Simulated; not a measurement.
# Te4Co2Ni, LDA: a self-consistent calculation at fixed positions

Program: an electronic-structure code (development build), plane waves with its own PAW datasets. The cell is a known structure type with other elements put in, at an estimated volume. It was generated, and needn't be a real material.

## Input

Lengths are in Å, energies in eV and positions fractional. Keys for the starting density, mixing and convergence are left out.

```yaml
crystal:
  lattice:
    - [0.0, 5.93204943, 0.0]
    - [5.93204943, 0.0, 0.0]
    - [2.96602472, 2.96602472, -5.51194423]
  atoms:
    - { symbol: Te, position: [0.405, 0.405, 0.73] }
    - { symbol: Te, position: [0.595, 0.135, 0.27] }
    - { symbol: Te, position: [0.865, 0.865, 0.73] }
    - { symbol: Te, position: [0.135, 0.595, 0.27] }
    - { symbol: Co, position: [0.75, 0.25, 0.5], spin: 3, spin_axis: [1.0, 0.0, 0.0] }
    - { symbol: Co, position: [0.5, 0.5, 0.0], spin: 3, spin_axis: [-0.5, 0.86602, 0.0] }
    - { symbol: Ni, position: [0.0, 0.0, 0.0], spin: 2, spin_axis: [-0.49999, -0.86603, 0.0] }
kpoints:
  mp_grid: { grid: [4, 4, 3], shift: [0.0, 0.0, 0.0] }
magnetization:
  noncollinear: true
  spin_orbit: false
scf:
  occupations: { method: gaussian, width: 0.0188 }
hamiltonian:
  pseudopotentials: { kind: paw }
  xc: lda
basis:
  ecutwfc: 420
```

## Result

- Free energy: -43205.7180 eV per cell, -6172.2454 eV per atom (its zero depends on the PAW datasets)
- Energy extrapolated to zero smearing: -43205.7171 eV per cell
- Valence electrons: 116
- k-points at the start of the run: 26
- Spin: spinor wavefunctions
- Total spin moment of the cell: about (0.2, -0.1, 0.0) μB

Electrons near each atom are the smooth valence density's integral over a sphere (radii in Å: Te 1.40, Co 1.39, Ni 1.38). The spheres may overlap, only waves up to 11 Å⁻¹ are summed, and the values aren't ionic charges. The spin moments are the program's own, under a smooth weight round each atom that overlaps its neighbours', so an atom can show some of a neighbour's spin and they needn't add up to the total.

| Atom | Electrons | Spin moment (x, y, z), μB |
|---|---|---|
| Te 1 | 14.13 | 0.00, 0.00, 0.00 |
| Te 2 | 14.13 | 0.00, 0.00, 0.00 |
| Te 3 | 14.13 | 0.00, 0.00, 0.00 |
| Te 4 | 14.13 | 0.00, 0.00, 0.00 |
| Co 5 | 16.79 | 0.62, -0.26, 0.00 |
| Co 6 | 16.86 | -0.46, 0.19, 0.00 |
| Ni 7 | 17.26 | 0.01, -0.01, 0.00 |

Long-wave Fourier components of the smooth valence density, as its integral over the cell times exp(-iG·r), in electrons:

| h k l | d, Å | Re | Im |
|---|---|---|---|
| 0 0 1 | 5.512 | 9.75 | 0.00 |
| 0 1 0 | 5.224 | -3.32 | -15.2 |
| 1 0 0 | 5.224 | -3.32 | 15.2 |
| 0 1 1 | 5.224 | -3.32 | 15.2 |
| 1 0 1 | 5.224 | -3.32 | -15.2 |
| 1 -1 0 | 4.195 | 16.1 | 0.00 |
| 1 1 1 | 4.195 | 16.1 | 0.00 |
| 1 -1 1 | 3.338 | 40.6 | 39.8 |
| 1 -1 -1 | 3.338 | 40.6 | -39.8 |
| 1 1 0 | 3.338 | 40.6 | 39.8 |
| 1 1 2 | 3.338 | 40.6 | -39.8 |
| 0 1 2 | 3.124 | 5.00 | -12.8 |
| 0 1 -1 | 3.124 | 5.00 | 12.8 |
| 1 0 2 | 3.124 | 5.00 | 12.8 |

This state isn't known to be the ground state.
